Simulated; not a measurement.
# Sr2Au2Bi2SBeO4, a composed functional: a self-consistent calculation at fixed positions

Program: an electronic-structure code (development build), plane waves with its own PAW datasets. The cell is a stack of two films. It was generated, and needn't be a real material.

## Input

Lengths are in Å, energies in eV and positions fractional. Keys for the starting density, mixing and convergence are left out.

```yaml
crystal:
  lattice:
    - [4.646667, 0.00083, 0.031221]
    - [2.324072, 4.196845, 0.021656]
    - [0.088902, 0.019331, 13.610843]
  atoms:
    - { symbol: Sr, position: [0.049027, 0.270555, 0.593129] }
    - { symbol: Sr, position: [0.361914, 0.615559, 0.258064] }
    - { symbol: Au, position: [0.746143, 0.915371, 0.425243] }
    - { symbol: Au, position: [0.716042, 0.915389, 0.084501] }
    - { symbol: Bi, position: [0.048617, 0.231881, 0.253828] }
    - { symbol: Bi, position: [0.378617, 0.590192, 0.603062] }
    - { symbol: S, position: [0.820445, 0.385821, 0.931327] }
    - { symbol: Be, position: [0.128004, 0.736342, 0.861067] }
    - { symbol: O, position: [0.99255, 0.755451, 0.763732] }
    - { symbol: O, position: [0.900766, 0.643719, 0.924919] }
    - { symbol: O, position: [0.110406, 0.059991, 0.903315] }
    - { symbol: O, position: [0.5359, 0.47476, 0.864193] }
kpoints:
  mp_grid: { grid: [5, 4, 2], shift: [0.5, 0.0, 0.5] }
magnetization:
  spin_polarized: false
scf:
  occupations: { method: cold, width: 0.2746 }
  lower_state_search: "off"
hamiltonian:
  pseudopotentials: { kind: paw }
  xc:
    exchange: { pbe: { weight: 1.0, kappa: 1.234, mu: 0.1648 } }
    correlation: pbe
basis:
  ecutwfc: 420
```

## Result

- Free energy: -61007.2018 eV per cell, -5083.9335 eV per atom (its zero depends on the PAW datasets)
- Energy extrapolated to zero smearing: -61007.2195 eV per cell
- Valence electrons: 120
- k-points at the start of the run: 20
- Spin: not polarised

Electrons near each atom are the smooth valence density's integral over a sphere (radii in Å: Sr 1.40, Au 1.40, Bi 1.40, S 1.32, Be 1.31, O 0.95). The spheres may overlap, only waves up to 11 Å⁻¹ are summed, and the values aren't ionic charges.

| Atom | Electrons |
|---|---|
| Sr 1 | 8.30 |
| Sr 2 | 8.34 |
| Au 3 | 17.64 |
| Au 4 | 17.59 |
| Bi 5 | 13.04 |
| Bi 6 | 13.01 |
| S 7 | 8.60 |
| Be 8 | 5.16 |
| O 9 | 5.57 |
| O 10 | 6.03 |
| O 11 | 5.90 |
| O 12 | 5.94 |

Long-wave Fourier components of the smooth valence density, as its integral over the cell times exp(-iG·r), in electrons:

| h k l | d, Å | Re | Im |
|---|---|---|---|
| 0 0 1 | 13.610 | 0.14 | -7.43 |
| 0 0 2 | 6.805 | 5.78 | 2.07 |
| 0 0 3 | 4.537 | -2.03 | 16.6 |
| 0 1 0 | 4.196 | 6.15 | 13.2 |
| 1 1 0 | 4.066 | -1.66 | 9.28 |
| 1 0 0 | 4.064 | 11.2 | 15.6 |
| 0 1 1 | 4.013 | -1.42 | -16.8 |
| 0 1 -1 | 4.007 | 6.77 | 18.3 |
| 1 1 1 | 3.909 | -3.92 | 9.08 |
| 1 0 1 | 3.905 | 14.0 | 11.0 |
| 1 0 -1 | 3.884 | -5.27 | 8.45 |
| 1 1 -1 | 3.882 | -6.62 | -15.9 |
| 0 1 2 | 3.576 | 11.4 | 9.81 |
| 0 1 -2 | 3.567 | 12.2 | 5.00 |

This state isn't known to be the ground state.
